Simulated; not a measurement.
# F12Na2Tl4Rh, r2SCAN: a self-consistent calculation at fixed positions

Program: an electronic-structure code (development build), plane waves with its own PAW datasets. The cell is a crystal's, with a point defect. It was generated, and needn't be a real material.

## Input

Lengths are in Å, energies in eV and positions fractional. Keys for the starting density, mixing and convergence are left out.

```yaml
crystal:
  lattice:
    - [-4.484254, 0.155441, 4.394179]
    - [4.384329, 0.075061, 4.294253]
    - [-0.08038, 8.732123, 0.230502]
  atoms:
    - { symbol: F, position: [0.286349, 0.709996, 0.477994], spin: 0.0 }
    - { symbol: F, position: [0.734153, 0.206428, 0.989076], spin: 0.0 }
    - { symbol: F, position: [0.94581, 0.981074, 0.249243], spin: 0.0 }
    - { symbol: F, position: [0.495988, 0.478691, 0.751926], spin: 0.0 }
    - { symbol: F, position: [0.225419, 0.740698, 0.983382], spin: 0.0 }
    - { symbol: F, position: [0.763019, 0.28595, 0.49954], spin: 0.0 }
    - { symbol: F, position: [0.053335, 0.042904, 0.742768], spin: 0.0 }
    - { symbol: F, position: [0.476078, 0.495834, 0.258964], spin: 0.0 }
    - { symbol: F, position: [0.22208, 0.255933, 0.979581], spin: 0.0 }
    - { symbol: F, position: [0.724707, 0.738571, 0.485758], spin: 0.0 }
    - { symbol: F, position: [0.255568, 0.277631, 0.476673], spin: 0.0 }
    - { symbol: F, position: [0.772397, 0.783474, 0.991548], spin: 0.0 }
    - { symbol: Na, position: [0.047279, 0.008027, 0.466414], spin: 0.0 }
    - { symbol: Na, position: [0.499704, 0.493567, 0.024697], spin: 0.0 }
    - { symbol: Tl, position: [0.989518, 0.508782, 0.252054], spin: 0.0 }
    - { symbol: Tl, position: [0.482727, 0.003191, 0.750304], spin: 0.0 }
    - { symbol: Tl, position: [0.995725, 0.525051, 0.745269], spin: 0.0 }
    - { symbol: Tl, position: [0.528225, 0.013657, 0.208227], spin: 0.0 }
    - { symbol: Rh, position: [0.994015, 0.035528, 0.00015], spin: 1.0 }
kpoints:
  mp_grid: { grid: [3, 3, 2], shift: [0.5, 0.5, 0.5] }
magnetization:
  spin_polarized: true
scf:
  occupations: { method: cold, width: 0.0119 }
hamiltonian:
  pseudopotentials: { kind: paw }
  xc: r2scan
basis:
  ecutwfc: 500
```

## Result

- Free energy: -64940.0274 eV per cell, -3417.8962 eV per atom (its zero depends on the PAW datasets)
- Energy extrapolated to zero smearing: -64940.0274 eV per cell
- Valence electrons: 171
- k-points at the start of the run: 9
- Spin: collinear
- Total spin moment of the cell: about 3.0 μB

Electrons near each atom are the smooth valence density's integral over a sphere (radii in Å: F 0.96, Na 1.40, Tl 1.40, Rh 1.40). The spheres may overlap, only waves up to 11 Å⁻¹ are summed, and the values aren't ionic charges. The spin moments are the program's own, from other spheres that don't overlap.

| Atom | Electrons | Spin moment, μB |
|---|---|---|
| F 1 | 6.50 | 0.45 |
| F 2 | 6.71 | 0.03 |
| F 3 | 6.67 | 0.01 |
| F 4 | 6.55 | 0.33 |
| F 5 | 6.63 | 0.04 |
| F 6 | 6.51 | 0.41 |
| F 7 | 6.63 | 0.02 |
| F 8 | 6.57 | 0.33 |
| F 9 | 6.71 | 0.03 |
| F 10 | 6.49 | 0.47 |
| F 11 | 6.52 | 0.43 |
| F 12 | 6.68 | 0.04 |
| Na 13 | 8.51 | 0.00 |
| Na 14 | 8.47 | 0.00 |
| Tl 15 | 11.04 | 0.05 |
| Tl 16 | 11.00 | 0.09 |
| Tl 17 | 11.02 | 0.07 |
| Tl 18 | 11.07 | 0.04 |
| Rh 19 | 16.00 | 0.07 |

Long-wave Fourier components of the smooth valence density, as its integral over the cell times exp(-iG·r), in electrons:

| h k l | d, Å | Re | Im |
|---|---|---|---|
| 0 0 1 | 8.722 | 17.7 | -2.84 |
| 1 0 0 | 6.271 | 14.0 | -1.13 |
| 0 1 0 | 6.134 | 11.7 | -4.73 |
| 1 0 1 | 5.217 | 6.32 | 2.95 |
| 0 1 1 | 5.078 | 10.6 | -2.55 |
| 1 0 -1 | 4.974 | -5.00 | 3.47 |
| 0 1 -1 | 4.959 | 6.23 | -3.33 |
| 1 -1 0 | 4.433 | 16.5 | 4.88 |
| 0 0 2 | 4.361 | 15.6 | 5.21 |
| 1 1 0 | 4.339 | 14.2 | 2.37 |
| 1 -1 1 | 3.980 | 14.7 | 0.59 |
| 1 1 1 | 3.969 | 17.5 | 4.85 |
| 1 -1 -1 | 3.924 | 3.64 | 7.05 |
| 1 1 -1 | 3.806 | 2.85 | 10.6 |

This state isn't known to be the ground state.
